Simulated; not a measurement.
# Pb2Si2Lu, LDA: a self-consistent calculation at fixed positions

Program: an electronic-structure code (development build), plane waves with its own PAW datasets. The cell is a known structure type with other elements put in, then strained and with its atoms displaced. It was generated, and needn't be a real material.

## Input

Lengths are in Å, energies in eV and positions fractional. Keys for the starting density, mixing and convergence are left out.

```yaml
crystal:
  lattice:
    - [0.015086, 4.58253, 0.003433]
    - [4.680107, 0.015086, -0.01131]
    - [2.361219, 2.294674, -5.716857]
  atoms:
    - { symbol: Pb, position: [0.771766, 0.258019, 0.489379] }
    - { symbol: Pb, position: [0.241517, 0.768175, 0.492601] }
    - { symbol: Si, position: [0.396404, 0.387476, 0.257255] }
    - { symbol: Si, position: [0.627577, 0.621925, 0.740933] }
    - { symbol: Lu, position: [0.004325, 0.998666, 0.994702] }
kpoints:
  mp_grid: { grid: [4, 4, 3], shift: [0.5, 0.5, 0.5] }
magnetization:
  spin_polarized: false
scf:
  occupations: { method: fermi_dirac }
  lower_state_search: "off"
hamiltonian:
  pseudopotentials: { kind: paw }
  xc: lda
basis:
  ecutwfc: 420
```

## Result

- Free energy: -38912.1313 eV per cell, -7782.4263 eV per atom (its zero depends on the PAW datasets)
- Energy extrapolated to zero smearing: -38912.0701 eV per cell
- Valence electrons: 61
- k-points at the start of the run: 24
- Spin: not polarised

Electrons near each atom are the smooth valence density's integral over a sphere (radii in Å: Pb 1.40, Si 1.40, Lu 1.40). The spheres may overlap, only waves up to 11 Å⁻¹ are summed, and the values aren't ionic charges.

| Atom | Electrons |
|---|---|
| Pb 1 | 12.29 |
| Pb 2 | 12.28 |
| Si 3 | 3.26 |
| Si 4 | 3.20 |
| Lu 5 | 22.63 |

Long-wave Fourier components of the smooth valence density, as its integral over the cell times exp(-iG·r), in electrons:

| h k l | d, Å | Re | Im |
|---|---|---|---|
| 0 0 1 | 5.713 | -1.31 | -0.57 |
| 0 1 1 | 4.338 | 16.6 | 0.94 |
| 0 1 0 | 4.324 | 17.6 | 0.21 |
| 1 0 0 | 4.255 | 18.7 | -0.38 |
| 1 0 1 | 4.251 | 15.7 | 0.29 |
| 1 1 1 | 3.285 | 4.25 | 1.10 |
| 1 -1 0 | 3.264 | 4.39 | -1.41 |
| 0 1 2 | 2.961 | 19.3 | 1.26 |
| 0 1 -1 | 2.947 | 18.0 | -0.42 |
| 1 0 -1 | 2.931 | 16.7 | -0.97 |
| 1 0 2 | 2.927 | 19.5 | 0.64 |
| 0 0 2 | 2.856 | 28.8 | 2.69 |
| 1 1 2 | 2.851 | 30.3 | 0.67 |
| 1 1 0 | 2.845 | 30.7 | -2.06 |

This state isn't known to be the ground state.
